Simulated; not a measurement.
# O2Pa2Br6, a composed functional: a self-consistent calculation at fixed positions

Program: an electronic-structure code (development build), plane waves with its own PAW datasets. The cell matches entry 2106490 of the Crystallography Open Database, at 1.028 times its volume per atom.

## Input

Lengths are in Å, energies in eV and positions fractional. Keys for the starting density, mixing and convergence are left out.

```yaml
crystal:
  lattice:
    - [0.0, 3.906901, 0.0]
    - [8.53392, -1.953451, 0.0]
    - [3.782054, 0.0, -8.628045]
  atoms:
    - { symbol: O, position: [0.731, 0.462, 0.579] }
    - { symbol: O, position: [0.269, 0.538, 0.421] }
    - { symbol: Pa, position: [0.196, 0.392, 0.6849] }
    - { symbol: Pa, position: [0.804, 0.608, 0.3151] }
    - { symbol: Br, position: [0.33, 0.66, 0.7505] }
    - { symbol: Br, position: [0.67, 0.34, 0.2495] }
    - { symbol: Br, position: [0.6169, 0.2338, 0.9341] }
    - { symbol: Br, position: [0.3831, 0.7662, 0.0659] }
    - { symbol: Br, position: [0.0479, 0.0958, 0.6497] }
    - { symbol: Br, position: [0.9521, 0.9042, 0.3503] }
kpoints:
  mp_grid: { grid: [3, 2, 1], shift: [0, 0, 0] }
magnetization:
  spin_polarized: false
scf:
  occupations: { method: fermi_dirac }
hamiltonian:
  pseudopotentials: { kind: paw }
  xc: { preset: r2scan0, exx: 0.103 }
total_charge: 1
basis:
  ecutwfc: 500
```

## Result

The hybrid ran on the mesh above. Its free energy and density were then corrected to a 5×3×2 mesh, by adding the change that an r2SCAN run showed between the two meshes.

- Free energy: -45224.8817 eV per cell, -4522.4882 eV per atom (its zero depends on the PAW datasets)
- Valence electrons: 79
- k-points at the start of the run: 4
- Spin: not polarised

Electrons near each atom are the smooth valence density's integral over a sphere (radii in Å: O 0.95, Pa 1.40, Br 1.40). The spheres may overlap, only waves up to 11 Å⁻¹ are summed, and the values aren't ionic charges.

| Atom | Electrons |
|---|---|
| O 1 | 5.84 |
| O 2 | 5.84 |
| Pa 3 | 9.69 |
| Pa 4 | 9.69 |
| Br 5 | 6.07 |
| Br 6 | 6.07 |
| Br 7 | 6.04 |
| Br 8 | 6.04 |
| Br 9 | 6.01 |
| Br 10 | 6.01 |

Long-wave Fourier components of the smooth valence density, as its integral over the cell times exp(-iG·r), in electrons:

| h k l | d, Å | Re | Im |
|---|---|---|---|
| 0 0 1 | 8.628 | -14.9 | 0.00 |
| 0 1 0 | 7.816 | -23.1 | 0.00 |
| 0 1 1 | 7.475 | 25.1 | 0.00 |
| 0 1 -1 | 4.896 | -0.47 | 0.00 |
| 0 1 2 | 4.648 | -1.40 | 0.00 |
| 0 0 2 | 4.314 | -10.2 | 0.00 |
| 0 2 1 | 4.260 | -18.8 | 0.00 |
| 0 2 0 | 3.908 | 3.35 | 0.00 |
| 1 -1 0 | 3.790 | 0.95 | 0.00 |
| 1 0 0 | 3.790 | 0.95 | 0.00 |
| 0 2 2 | 3.738 | 7.30 | 0.00 |
| 1 -1 -1 | 3.602 | 2.22 | 0.00 |
| 1 0 1 | 3.602 | 2.22 | 0.00 |
| 1 0 -1 | 3.352 | -19.5 | 0.00 |

This state isn't known to be the ground state.
